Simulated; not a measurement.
# Rb2TeCl6, r2SCAN: a self-consistent calculation at fixed positions

Program: an electronic-structure code (development build), plane waves with its own PAW datasets. The cell is a slab in vacuum. It was generated, and needn't be a real material.

## Input

Lengths are in Å, energies in eV and positions fractional. Keys for the starting density, mixing and convergence are left out.

```yaml
crystal:
  lattice:
    - [7.212585, 0.0, 0.0]
    - [3.536852, -6.324317, 0.0]
    - [0.0, 0.0, 21.53407188]
  atoms:
    - { symbol: Rb, position: [0.375774, 0.375191, 0.46523265] }
    - { symbol: Rb, position: [0.045694, 0.051763, 0.60354405] }
    - { symbol: Te, position: [0.04609, 0.043802, 0.3947233] }
    - { symbol: Cl, position: [0.539237, 0.530439, 0.60429262] }
    - { symbol: Cl, position: [0.354313, 0.888379, 0.46403988] }
    - { symbol: Cl, position: [0.874066, 0.888105, 0.46340798] }
    - { symbol: Cl, position: [0.065055, 0.532035, 0.60510061] }
    - { symbol: Cl, position: [0.885427, 0.362338, 0.46168911] }
    - { symbol: Cl, position: [0.549977, 0.054767, 0.6052767] }
kpoints:
  mp_grid: { grid: [3, 3, 1], shift: [0.0, 0.0, 0.0] }
magnetization:
  spin_polarized: false
scf:
  occupations: { method: fermi_dirac }
  lower_state_search: "off"
hamiltonian:
  pseudopotentials: { kind: paw }
  xc: r2scan
efield:
  axis: 3
  dipole_correction: true
  amplitude: -0.24
basis:
  ecutwfc: 500
```

## Result

- Free energy: -20059.0778 eV per cell, -2228.7864 eV per atom (its zero depends on the PAW datasets)
- Energy extrapolated to zero smearing: -20058.8794 eV per cell
- Valence electrons: 76
- k-points at the start of the run: 5
- Spin: not polarised

Electrons near each atom are the smooth valence density's integral over a sphere (radii in Å: Rb 1.40, Te 1.40, Cl 1.28). The spheres may overlap, only waves up to 11 Å⁻¹ are summed, and the values aren't ionic charges.

| Atom | Electrons |
|---|---|
| Rb 1 | 7.43 |
| Rb 2 | 7.43 |
| Te 3 | 13.91 |
| Cl 4 | 6.01 |
| Cl 5 | 6.14 |
| Cl 6 | 6.13 |
| Cl 7 | 6.02 |
| Cl 8 | 6.13 |
| Cl 9 | 6.02 |

Long-wave Fourier components of the smooth valence density, as the integral over the cell of the density times exp(-iG·r), in electrons:

| h k l | d, Å | Re | Im |
|---|---|---|---|
| 0 0 1 | 21.534 | -64.7 | 2.00 |
| 0 0 2 | 10.767 | 36.3 | -0.65 |
| 0 0 3 | 7.178 | -4.31 | -5.04 |
| 0 1 0 | 6.324 | 13.8 | -7.47 |
| 1 0 0 | 6.295 | 13.8 | -6.43 |
| 1 1 0 | 6.236 | 13.7 | -5.57 |
| 0 1 1 | 6.068 | -12.4 | -1.66 |
| 0 1 -1 | 6.068 | -9.40 | 14.0 |
| 1 0 1 | 6.042 | -12.7 | -2.44 |
| 1 0 -1 | 6.042 | -8.82 | 13.1 |
| 1 1 1 | 5.990 | -15.7 | -2.20 |
| 1 1 -1 | 5.990 | -6.21 | 10.5 |
| 0 1 2 | 5.453 | 5.91 | 8.98 |
| 0 1 -2 | 5.453 | 1.12 | -14.9 |

This state isn't known to be the ground state.
